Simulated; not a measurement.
# F2Cu2O6, r2SCAN +U: a self-consistent calculation at fixed positions

Program: an electronic-structure code (development build), plane waves with its own PAW datasets. The cell is a known structure type with other elements put in, at an estimated volume. It was generated, and needn't be a real material.

## Input

Lengths are in Å, energies in eV and positions fractional. Keys for the starting density, mixing and convergence are left out.

```yaml
crystal:
  lattice:
    - [6.87939526, 0.0, 0.0]
    - [0.00870208, 3.43968958, 0.0]
    - [0.00870208, 0.00868497, 3.43967248]
  atoms:
    - { symbol: F, position: [0.0, 0.0, 0.0] }
    - { symbol: F, position: [0.5, 0.0, 0.0] }
    - { symbol: Cu, position: [0.2435, 0.487, 0.487] }
    - { symbol: Cu, position: [0.7435, 0.487, 0.487] }
    - { symbol: O, position: [0.2546, 0.5092, 0.0189] }
    - { symbol: O, position: [0.7546, 0.5092, 0.0189] }
    - { symbol: O, position: [0.00945, 0.5092, 0.5092] }
    - { symbol: O, position: [0.50945, 0.5092, 0.5092] }
    - { symbol: O, position: [0.2546, 0.0189, 0.5092] }
    - { symbol: O, position: [0.7546, 0.0189, 0.5092] }
kpoints:
  mp_grid: { grid: [3, 5, 5], shift: [0.5, 0.0, 0.0] }
magnetization:
  spin_polarized: true
scf:
  occupations: { method: gaussian, width: 0.0303 }
hamiltonian:
  pseudopotentials: { kind: paw }
  xc: r2scan
  hubbard:
    projectors: all-electron-ortho-atomic
    sites: [{ species: Cu, l: d, u_eff: 5.59 }]
total_charge: -1
basis:
  ecutwfc: 500
```

## Result

- Free energy: -18248.7134 eV per cell, -1824.8713 eV per atom (its zero depends on the PAW datasets)
- Energy extrapolated to zero smearing: -18248.7121 eV per cell
- Valence electrons: 89
- k-points at the start of the run: 38 (the crystal's symmetry wasn't imposed)
- Spin: collinear
- Total spin moment of the cell: about 5.6 μB

Electrons near each atom are the smooth valence density's integral over a sphere (radii in Å: F 0.96, Cu 1.40, O 0.95). The spheres may overlap, only waves up to 11 Å⁻¹ are summed, and the values aren't ionic charges. The spin moments are the program's own, from other spheres that don't overlap.

| Atom | Electrons | Spin moment, μB |
|---|---|---|
| F 1 | 6.54 | 0.62 |
| F 2 | 6.54 | 0.62 |
| Cu 3 | 22.76 | 0.03 |
| Cu 4 | 22.76 | 0.03 |
| O 5 | 5.71 | 0.57 |
| O 6 | 5.71 | 0.59 |
| O 7 | 5.69 | 0.65 |
| O 8 | 5.69 | 0.65 |
| O 9 | 5.71 | 0.59 |
| O 10 | 5.71 | 0.57 |

Long-wave Fourier components of the smooth valence density, as its integral over the cell times exp(-iG·r), in electrons:

| h k l | d, Å | Re | Im |
|---|---|---|---|
| 0 1 0 | 3.440 | -28.0 | -2.50 |
| 2 0 0 | 3.440 | -28.0 | -2.49 |
| 0 0 1 | 3.440 | -28.0 | -2.50 |
| 1 1 0 | 3.080 | 0.07 | -0.02 |
| 1 0 1 | 3.080 | -0.07 | 0.02 |
| 1 -1 0 | 3.073 | 0.07 | 0.02 |
| 1 0 -1 | 3.073 | -0.07 | -0.02 |
| 0 1 1 | 2.435 | 27.6 | 6.00 |
| 2 1 0 | 2.435 | 27.7 | 5.99 |
| 2 0 1 | 2.435 | 27.7 | 5.99 |
| 2 -1 0 | 2.429 | 27.8 | 0.00 |
| 2 0 -1 | 2.429 | 27.8 | 0.00 |
| 0 1 -1 | 2.429 | 27.7 | 0.00 |
| 1 -1 1 | 2.291 | 0.00 | 0.02 |

This state isn't known to be the ground state.
